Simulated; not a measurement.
# CuS2Ca2Cl2, r2SCAN +U with spin-orbit coupling: a self-consistent calculation at fixed positions

Program: an electronic-structure code (development build), plane waves with its own PAW datasets. The cell is a known structure type with other elements put in, then strained and with its atoms displaced. It was generated, and needn't be a real material.

## Input

Lengths are in Å, energies in eV and positions fractional. Keys for the starting density, mixing and convergence are left out.

```yaml
crystal:
  lattice:
    - [-0.00875, 4.14986, 0.038309]
    - [4.130792, -0.00875, -0.039342]
    - [2.137216, 1.996359, -8.04584]
  atoms:
    - { symbol: Cu, position: [0.986357, 0.98377, 0.977347], spin: 1, spin_axis: [0.24965, 0.2332, -0.93984] }
    - { symbol: S, position: [0.491671, 0.00975, 0.999731] }
    - { symbol: S, position: [0.022057, 0.493404, 0.004288] }
    - { symbol: Ca, position: [0.449761, 0.349414, 0.222311] }
    - { symbol: Ca, position: [0.662345, 0.614324, 0.791855] }
    - { symbol: Cl, position: [0.207466, 0.221321, 0.614355] }
    - { symbol: Cl, position: [0.850207, 0.864944, 0.378921] }
kpoints:
  mp_grid: { grid: [5, 5, 3], shift: [0.5, 0.5, 0.5] }
magnetization:
  noncollinear: true
  spin_orbit: true
scf:
  occupations: { method: fermi_dirac }
hamiltonian:
  pseudopotentials: { kind: paw_fr }
  xc: r2scan
  hubbard:
    projectors: all-electron-ortho-atomic
    sites: [{ species: Cu, l: d, u_eff: 1.52 }]
basis:
  ecutwfc: 500
```

## Result

- Free energy: -14259.1852 eV per cell, -2037.0265 eV per atom (its zero depends on the PAW datasets)
- Energy extrapolated to zero smearing: -14259.1596 eV per cell
- Valence electrons: 65
- k-points at the start of the run: 75
- Spin: spinor wavefunctions, with every site's spin moment under 0.01 μB

Electrons near each atom are the smooth valence density's integral over a sphere (radii in Å: Cu 1.40, S 1.32, Ca 1.40, Cl 1.28). The spheres may overlap, only waves up to 11 Å⁻¹ are summed, and the values aren't ionic charges.

| Atom | Electrons |
|---|---|
| Cu 1 | 19.69 |
| S 2 | 5.89 |
| S 3 | 5.93 |
| Ca 4 | 8.48 |
| Ca 5 | 8.51 |
| Cl 6 | 6.21 |
| Cl 7 | 6.22 |

Eigenvalues of the Hubbard occupation matrices (spin and orbital together):

- Cu 1 3d: 0.87 0.87 0.98 0.98 0.99 0.99 0.99 0.99 0.99 0.99

Long-wave Fourier components of the smooth valence density, as its integral over the cell times exp(-iG·r), in electrons:

| h k l | d, Å | Re | Im |
|---|---|---|---|
| 0 0 1 | 8.043 | 23.1 | 2.06 |
| 1 0 0 | 4.036 | 10.1 | 3.67 |
| 0 0 2 | 4.022 | 11.9 | 5.49 |
| 0 1 1 | 4.019 | 6.42 | 2.08 |
| 1 0 1 | 4.000 | 8.62 | 6.49 |
| 0 1 0 | 3.982 | 10.9 | -0.95 |
| 1 0 -1 | 3.311 | 12.6 | -1.37 |
| 0 1 2 | 3.303 | 10.7 | 7.26 |
| 1 0 2 | 3.253 | 11.9 | 3.42 |
| 0 1 -1 | 3.243 | 14.7 | 2.24 |
| 1 -1 0 | 2.933 | 25.7 | -4.35 |
| 1 1 1 | 2.921 | 24.9 | -0.79 |
| 1 -1 -1 | 2.779 | 8.15 | -4.09 |
| 1 1 2 | 2.746 | 6.67 | 7.56 |

This state isn't known to be the ground state.
